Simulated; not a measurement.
# CsZn4As3, PBE with spin-orbit coupling: a self-consistent calculation at fixed positions

Program: an electronic-structure code (development build), plane waves with its own PAW datasets. The cell is a known structure type with other elements put in, at an estimated volume, with no exact symmetry. It was generated, and needn't be a real material.

## Input

Lengths are in Å, energies in eV and positions fractional. Keys for the starting density, mixing and convergence are left out.

```yaml
crystal:
  lattice:
    - [2.1351486, 3.69836344, -0.02397953]
    - [-2.146216, 3.70475334, -0.00870129]
    - [-0.0364479, -2.51727391, 11.25230055]
  atoms:
    - { symbol: Cs, position: [0.471668, 0.474381, 0.505771] }
    - { symbol: Zn, position: [0.092847, 0.068652, 0.272124] }
    - { symbol: Zn, position: [0.913984, 0.926082, 0.715851] }
    - { symbol: Zn, position: [0.265124, 0.331633, 0.89515] }
    - { symbol: Zn, position: [0.706883, 0.691191, 0.100668] }
    - { symbol: As, position: [0.239094, 0.236044, 0.680917] }
    - { symbol: As, position: [0.758851, 0.77901, 0.336941] }
    - { symbol: As, position: [0.992104, 0.98115, 0.980198] }
kpoints:
  mp_grid: { grid: [5, 5, 2], shift: [0.0, 0.5, 0.5] }
magnetization:
  noncollinear: true
  spin_orbit: true
scf:
  occupations: { method: fermi_dirac, width: 0.1465 }
hamiltonian:
  pseudopotentials: { kind: paw_fr }
  xc: pbe
basis:
  ecutwfc: 420
```

## Result

- Free energy: -33520.5123 eV per cell, -4190.0640 eV per atom (its zero depends on the PAW datasets)
- Energy extrapolated to zero smearing: -33520.4987 eV per cell
- Valence electrons: 102
- k-points at the start of the run: 25
- Spin: spinor wavefunctions, with every site's spin moment under 0.01 μB

Electrons near each atom are the smooth valence density's integral over a sphere (radii in Å: Cs 1.40, Zn 1.40, As 1.40). The spheres may overlap, only waves up to 11 Å⁻¹ are summed, and the values aren't ionic charges.

| Atom | Electrons |
|---|---|
| Cs 1 | 6.82 |
| Zn 2 | 11.17 |
| Zn 3 | 11.29 |
| Zn 4 | 11.22 |
| Zn 5 | 10.96 |
| As 6 | 14.29 |
| As 7 | 14.16 |
| As 8 | 14.00 |

Long-wave Fourier components of the smooth valence density, as its integral over the cell times exp(-iG·r), in electrons:

| h k l | d, Å | Re | Im |
|---|---|---|---|
| 0 0 1 | 11.241 | 7.00 | 2.95 |
| 0 0 2 | 5.620 | -9.54 | 3.10 |
| 0 0 3 | 3.747 | 31.6 | 1.66 |
| 0 1 0 | 3.689 | 19.0 | 1.33 |
| 1 1 -1 | 3.683 | 22.2 | -1.52 |
| 1 0 0 | 3.675 | 20.9 | -0.85 |
| 1 0 -1 | 3.623 | -11.9 | -2.68 |
| 0 1 -1 | 3.623 | -17.2 | 1.84 |
| 1 1 0 | 3.609 | -12.3 | 3.86 |
| 1 1 -2 | 3.400 | 21.6 | 2.79 |
| 0 1 1 | 3.399 | 25.0 | 0.50 |
| 1 0 1 | 3.376 | 28.7 | 2.10 |
| 1 0 -2 | 3.259 | -10.7 | -0.36 |
| 0 1 -2 | 3.249 | -11.6 | 1.61 |

This state isn't known to be the ground state.
